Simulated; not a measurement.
# CdO2Hg, PBE: a self-consistent calculation at fixed positions

Program: an electronic-structure code (development build), plane waves with its own PAW datasets. The cell is a crystal's, with a point defect. It was generated, and needn't be a real material.

## Input

Lengths are in Å, energies in eV and positions fractional. Keys for the starting density, mixing and convergence are left out.

```yaml
crystal:
  lattice:
    - [2.89466, 1.771251, -0.008786]
    - [2.844132, -1.684408, -0.043271]
    - [0.176525, -0.056794, -5.74864]
  atoms:
    - { symbol: Cd, position: [0.028545, 0.031818, 0.978572] }
    - { symbol: O, position: [0.545517, 0.540487, 0.516377] }
    - { symbol: O, position: [0.261247, 0.377114, 0.239688] }
    - { symbol: Hg, position: [0.682472, 0.720954, 0.775439] }
kpoints:
  mp_grid: { grid: [6, 6, 3], shift: [0.5, 0.0, 0.0] }
magnetization:
  spin_polarized: false
scf:
  occupations: { method: gaussian, width: 0.0284 }
hamiltonian:
  pseudopotentials: { kind: paw }
  xc: pbe
basis:
  ecutwfc: 420
```

## Result

- Free energy: -23191.0614 eV per cell, -5797.7653 eV per atom (its zero depends on the PAW datasets)
- Energy extrapolated to zero smearing: -23191.0611 eV per cell
- Valence electrons: 52
- k-points at the start of the run: 54
- Spin: not polarised

Electrons near each atom are the smooth valence density's integral over a sphere (radii in Å: Cd 1.40, O 0.95, Hg 1.40). The spheres may overlap, only waves up to 11 Å⁻¹ are summed, and the values aren't ionic charges.

| Atom | Electrons |
|---|---|
| Cd 1 | 19.56 |
| O 2 | 5.58 |
| O 3 | 5.33 |
| Hg 4 | 19.72 |

Long-wave Fourier components of the smooth valence density, as its integral over the cell times exp(-iG·r), in electrons:

| h k l | d, Å | Re | Im |
|---|---|---|---|
| 0 0 1 | 5.746 | 15.0 | 14.3 |
| 1 0 0 | 2.999 | 3.59 | 5.83 |
| 0 1 0 | 2.919 | 3.48 | 7.42 |
| 0 0 2 | 2.873 | 1.18 | 6.08 |
| 1 1 0 | 2.866 | 3.15 | -10.6 |
| 1 0 1 | 2.662 | 1.21 | -4.88 |
| 1 0 -1 | 2.655 | 28.7 | 1.08 |
| 0 1 1 | 2.643 | 1.90 | 0.31 |
| 1 1 1 | 2.607 | 16.0 | -7.54 |
| 0 1 -1 | 2.564 | 27.6 | -3.80 |
| 1 1 -1 | 2.525 | -3.64 | 1.08 |
| 0 1 2 | 2.088 | 7.57 | -3.59 |
| 1 0 2 | 2.078 | 7.43 | -2.63 |
| 1 0 -2 | 2.071 | 11.9 | -7.13 |

This state isn't known to be the ground state.
